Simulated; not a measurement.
# Pr4Au4, r2SCAN: a self-consistent calculation at fixed positions

Program: an electronic-structure code (development build), plane waves with its own PAW datasets. The cell is a crystal's, with a point defect. It was generated, and needn't be a real material.

## Input

Lengths are in Å, energies in eV and positions fractional. Keys for the starting density, mixing and convergence are left out.

```yaml
crystal:
  lattice:
    - [7.528677, 0.127079, 0.07004]
    - [0.127079, 7.39429, 0.076916]
    - [0.03502, 0.038458, 3.712168]
  atoms:
    - { symbol: Pr, position: [0.99816, 0.982427, 0.028457] }
    - { symbol: Au, position: [0.02469, 0.50987, 0.985757] }
    - { symbol: Au, position: [0.508257, 0.039223, 0.064752] }
    - { symbol: Au, position: [0.485553, 0.48104, 0.916801] }
    - { symbol: Pr, position: [0.274739, 0.255936, 0.519245] }
    - { symbol: Pr, position: [0.266766, 0.775516, 0.501869] }
    - { symbol: Au, position: [0.764315, 0.235624, 0.463554] }
    - { symbol: Pr, position: [0.728418, 0.734457, 0.523655] }
kpoints:
  mp_grid: { grid: [3, 3, 5], shift: [0.0, 0.5, 0.0] }
magnetization:
  spin_polarized: false
scf:
  occupations: { method: fermi_dirac }
  lower_state_search: standard
hamiltonian:
  pseudopotentials: { kind: paw }
  xc: r2scan
basis:
  ecutwfc: 500
```

## Result

- Free energy: -80447.0798 eV per cell, -10055.8850 eV per atom (its zero depends on the PAW datasets)
- Energy extrapolated to zero smearing: -80446.4804 eV per cell
- Valence electrons: 128
- k-points at the start of the run: 23
- Spin: not polarised

Electrons near each atom are the smooth valence density's integral over a sphere (radii in Å: Pr 1.40, Au 1.40). The spheres may overlap, only waves up to 11 Å⁻¹ are summed, and the values aren't ionic charges.

| Atom | Electrons |
|---|---|
| Pr 1 | 10.57 |
| Au 2 | 17.80 |
| Au 3 | 17.88 |
| Au 4 | 17.89 |
| Pr 5 | 10.47 |
| Pr 6 | 10.49 |
| Au 7 | 17.73 |
| Pr 8 | 10.41 |

Long-wave Fourier components of the smooth valence density, as its integral over the cell times exp(-iG·r), in electrons:

| h k l | d, Å | Re | Im |
|---|---|---|---|
| 1 0 0 | 7.524 | -9.25 | 3.17 |
| 0 1 0 | 7.390 | -4.95 | -10.6 |
| 1 1 0 | 5.364 | 0.87 | 9.92 |
| 1 -1 0 | 5.186 | -12.7 | -1.45 |
| 2 0 0 | 3.762 | 13.2 | 1.34 |
| 0 0 1 | 3.711 | 10.5 | 0.27 |
| 0 2 0 | 3.695 | 11.6 | -4.39 |
| 2 1 0 | 3.400 | -2.49 | 4.30 |
| 1 2 0 | 3.362 | 2.73 | -6.42 |
| 1 0 1 | 3.353 | 1.28 | -10.3 |
| 0 1 1 | 3.344 | -11.1 | -10.5 |
| 2 -1 0 | 3.308 | -12.2 | -2.39 |
| 1 0 -1 | 3.304 | -6.43 | -6.57 |
| 0 1 -1 | 3.290 | -3.93 | 17.4 |

This state isn't known to be the ground state.
